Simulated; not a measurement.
# Se, a composed functional: a self-consistent calculation at fixed positions

Program: an electronic-structure code (development build), plane waves with its own PAW datasets. The system is an isolated atom, molecule or cluster in a periodic box.

## Input

Lengths are in Å, energies in eV and positions fractional. Keys for the starting density, mixing and convergence are left out.

```yaml
crystal:
  lattice:
    - [9.43755, 0.0, 0.0]
    - [0.0, 11.489639, 0.0]
    - [0.0, 0.0, 8.544884]
  atoms:
    - { symbol: Se, position: [0.202959, 0.921539, 0.403485] }
kpoints:
  mp_grid: { grid: [1, 1, 1], shift: [0.0, 0.0, 0.0] }
magnetization:
  spin_polarized: false
scf:
  occupations: { method: fermi_dirac, width: 0.0548 }
  lower_state_search: "off"
hamiltonian:
  pseudopotentials: { kind: paw }
  xc:
    exchange: { pbe: { weight: 1.0, kappa: 0.841, mu: 0.145 } }
    correlation: pbesol
basis:
  ecutwfc: 420
```

## Result

- Free energy: -5432.8122 eV per cell, -5432.8122 eV per atom (its zero depends on the PAW datasets)
- Energy extrapolated to zero smearing: -5432.7076 eV per cell
- Valence electrons: 16
- k-points at the start of the run: 1
- Spin: not polarised

Electrons near each atom are the smooth valence density's integral over a sphere (radii in Å: Se 1.40). The spheres may overlap, only waves up to 11 Å⁻¹ are summed, and the values aren't ionic charges.

| Atom | Electrons |
|---|---|
| Se 1 | 14.45 |

Long-wave Fourier components of the smooth valence density, as its integral over the cell times exp(-iG·r), in electrons:

| h k l | d, Å | Re | Im |
|---|---|---|---|
| 0 1 0 | 11.490 | 13.6 | 7.32 |
| 1 0 0 | 9.438 | 4.44 | -14.6 |
| 0 0 1 | 8.545 | -12.4 | -8.59 |
| 1 1 0 | 7.293 | 10.5 | -10.4 |
| 1 -1 0 | 7.293 | -2.89 | -14.5 |
| 0 1 1 | 6.857 | -6.63 | -13.0 |
| 0 1 -1 | 6.857 | -14.5 | 1.65 |
| 1 0 1 | 6.334 | -11.3 | 8.93 |
| 1 0 -1 | 6.334 | 4.40 | 13.7 |
| 0 2 0 | 5.745 | 7.78 | 11.8 |
| 1 1 1 | 5.547 | -13.8 | 2.44 |
| 1 1 -1 | 5.547 | -2.53 | 13.7 |
| 1 -1 1 | 5.547 | -5.56 | 12.8 |
| 1 -1 -1 | 5.547 | 10.1 | 9.70 |

This state isn't known to be the ground state.
